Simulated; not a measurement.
# F5SFeMg, PBE: a self-consistent calculation at fixed positions

Program: an electronic-structure code (development build), plane waves with its own PAW datasets. The cell is a crystal's, with a point defect. It was generated, and needn't be a real material.

## Input

Lengths are in Å, energies in eV and positions fractional. Keys for the starting density, mixing and convergence are left out.

```yaml
crystal:
  lattice:
    - [5.194314, 0.072364, -0.032647]
    - [-2.534488, 4.505295, -0.132145]
    - [-2.605306, 1.325151, 4.640164]
  atoms:
    - { symbol: F, position: [0.420827, 0.991359, 0.254935] }
    - { symbol: F, position: [0.009574, 0.18759, 0.236325] }
    - { symbol: F, position: [0.808312, 0.583557, 0.240316] }
    - { symbol: F, position: [0.590652, 0.028293, 0.751816] }
    - { symbol: S, position: [0.985765, 0.807683, 0.757025] }
    - { symbol: F, position: [0.184623, 0.421316, 0.744792] }
    - { symbol: Fe, position: [0.500077, 0.494431, 0.500386], spin: 4.0 }
    - { symbol: Mg, position: [0.001168, 0.988219, 0.998607] }
kpoints:
  mp_grid: { grid: [4, 4, 4], shift: [0.0, 0.0, 0.5] }
magnetization:
  spin_polarized: true
scf:
  occupations: { method: fermi_dirac }
hamiltonian:
  pseudopotentials: { kind: paw }
  xc: pbe
total_charge: 1
basis:
  ecutwfc: 420
```

## Result

- Free energy: -11346.1341 eV per cell, -1418.2668 eV per atom (its zero depends on the PAW datasets)
- Energy extrapolated to zero smearing: -11346.0589 eV per cell
- Valence electrons: 66
- k-points at the start of the run: 32
- Spin: collinear
- Total spin moment of the cell: about 2.3 μB

Electrons near each atom are the smooth valence density's integral over a sphere (radii in Å: F 0.96, S 1.32, Fe 1.40, Mg 1.40). The spheres may overlap, only waves up to 11 Å⁻¹ are summed, and the values aren't ionic charges. The spin moments are the program's own, from other spheres that don't overlap.

| Atom | Electrons | Spin moment, μB |
|---|---|---|
| F 1 | 6.53 | -0.16 |
| F 2 | 6.56 | -0.08 |
| F 3 | 6.53 | -0.06 |
| F 4 | 6.56 | -0.10 |
| S 5 | 4.93 | -0.54 |
| F 6 | 6.52 | -0.11 |
| Fe 7 | 14.37 | 3.85 |
| Mg 8 | 10.42 | -0.01 |

Long-wave Fourier components of the smooth valence density, as its integral over the cell times exp(-iG·r), in electrons:

| h k l | d, Å | Re | Im |
|---|---|---|---|
| 0 0 1 | 4.666 | -4.14 | -2.24 |
| 0 1 0 | 4.397 | 0.43 | -2.65 |
| 1 0 0 | 4.282 | -0.81 | 0.56 |
| 1 -1 -1 | 4.217 | 4.20 | 1.15 |
| 1 0 -1 | 3.897 | 16.7 | 2.69 |
| 1 -1 0 | 3.796 | 14.6 | 1.07 |
| 0 1 1 | 3.697 | 18.4 | -0.44 |
| 0 1 -1 | 2.861 | 18.5 | 2.14 |
| 1 -1 -2 | 2.722 | 21.5 | -2.78 |
| 1 0 1 | 2.721 | 21.6 | -2.27 |
| 1 1 0 | 2.643 | 3.28 | -1.50 |
| 2 -1 -1 | 2.596 | 5.85 | 0.49 |
| 1 -2 -1 | 2.582 | 6.27 | -3.31 |
| 1 0 -2 | 2.432 | -5.40 | 0.76 |

This state isn't known to be the ground state.
